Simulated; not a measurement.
# In2W2O8, a composed functional: a self-consistent calculation at fixed positions

Program: an electronic-structure code (development build), plane waves with its own PAW datasets. The cell is a known structure type with other elements put in, at an estimated volume. It was generated, and needn't be a real material.

## Input

Lengths are in Å, energies in eV and positions fractional. Keys for the starting density, mixing and convergence are left out.

```yaml
crystal:
  lattice:
    - [5.166731, 0.0, 0.0]
    - [0.0, 5.796401, 0.0]
    - [-0.095781, 0.0, 4.855924]
  atoms:
    - { symbol: In, position: [0.25, 0.3175, 0.5] }
    - { symbol: In, position: [0.75, 0.6825, 0.5] }
    - { symbol: W, position: [0.25, 0.8221, 0.0] }
    - { symbol: W, position: [0.75, 0.1779, 0.0] }
    - { symbol: O, position: [0.901, 0.382, 0.26] }
    - { symbol: O, position: [0.599, 0.382, 0.74] }
    - { symbol: O, position: [0.099, 0.618, 0.74] }
    - { symbol: O, position: [0.401, 0.618, 0.26] }
    - { symbol: O, position: [0.438, 0.102, 0.217] }
    - { symbol: O, position: [0.062, 0.102, 0.783] }
    - { symbol: O, position: [0.562, 0.898, 0.783] }
    - { symbol: O, position: [0.938, 0.898, 0.217] }
kpoints:
  mp_grid: { grid: [4, 3, 4], shift: [0.5, 0.0, 0.5] }
magnetization:
  spin_polarized: false
scf:
  occupations: { method: cold, width: 0.0396 }
  lower_state_search: "off"
hamiltonian:
  pseudopotentials: { kind: paw }
  xc: { exchange: r2scan, correlation: pbe }
basis:
  ecutwfc: 500
```

## Result

- Free energy: -36565.8035 eV per cell, -3047.1503 eV per atom (its zero depends on the PAW datasets)
- Energy extrapolated to zero smearing: -36565.8040 eV per cell
- Valence electrons: 102
- k-points at the start of the run: 16
- Spin: not polarised

Electrons near each atom are the smooth valence density's integral over a sphere (radii in Å: In 1.40, W 1.40, O 0.95). The spheres may overlap, only waves up to 11 Å⁻¹ are summed, and the values aren't ionic charges.

| Atom | Electrons |
|---|---|
| In 1 | 11.56 |
| In 2 | 11.56 |
| W 3 | 12.94 |
| W 4 | 12.94 |
| O 5 | 5.79 |
| O 6 | 5.79 |
| O 7 | 5.79 |
| O 8 | 5.79 |
| O 9 | 5.80 |
| O 10 | 5.80 |
| O 11 | 5.80 |
| O 12 | 5.80 |

Long-wave Fourier components of the smooth valence density, as its integral over the cell times exp(-iG·r), in electrons:

| h k l | d, Å | Re | Im |
|---|---|---|---|
| 0 1 0 | 5.796 | 2.40 | 0.00 |
| 0 0 1 | 4.856 | 3.75 | 0.00 |
| 1 1 0 | 3.857 | 3.17 | 0.00 |
| 1 -1 0 | 3.857 | -3.17 | 0.00 |
| 0 1 1 | 3.722 | 19.0 | 0.00 |
| 0 1 -1 | 3.722 | 19.0 | 0.00 |
| 1 1 -1 | 3.042 | 25.6 | 0.00 |
| 1 -1 -1 | 3.042 | -25.6 | 0.00 |
| 1 1 1 | 2.998 | 25.0 | 0.00 |
| 1 -1 1 | 2.998 | -25.0 | 0.00 |
| 0 2 0 | 2.898 | -11.6 | 0.00 |
| 2 0 0 | 2.583 | -8.34 | 0.00 |
| 1 2 0 | 2.528 | 3.83 | 0.00 |
| 1 -2 0 | 2.528 | -3.83 | 0.00 |

This state isn't known to be the ground state.
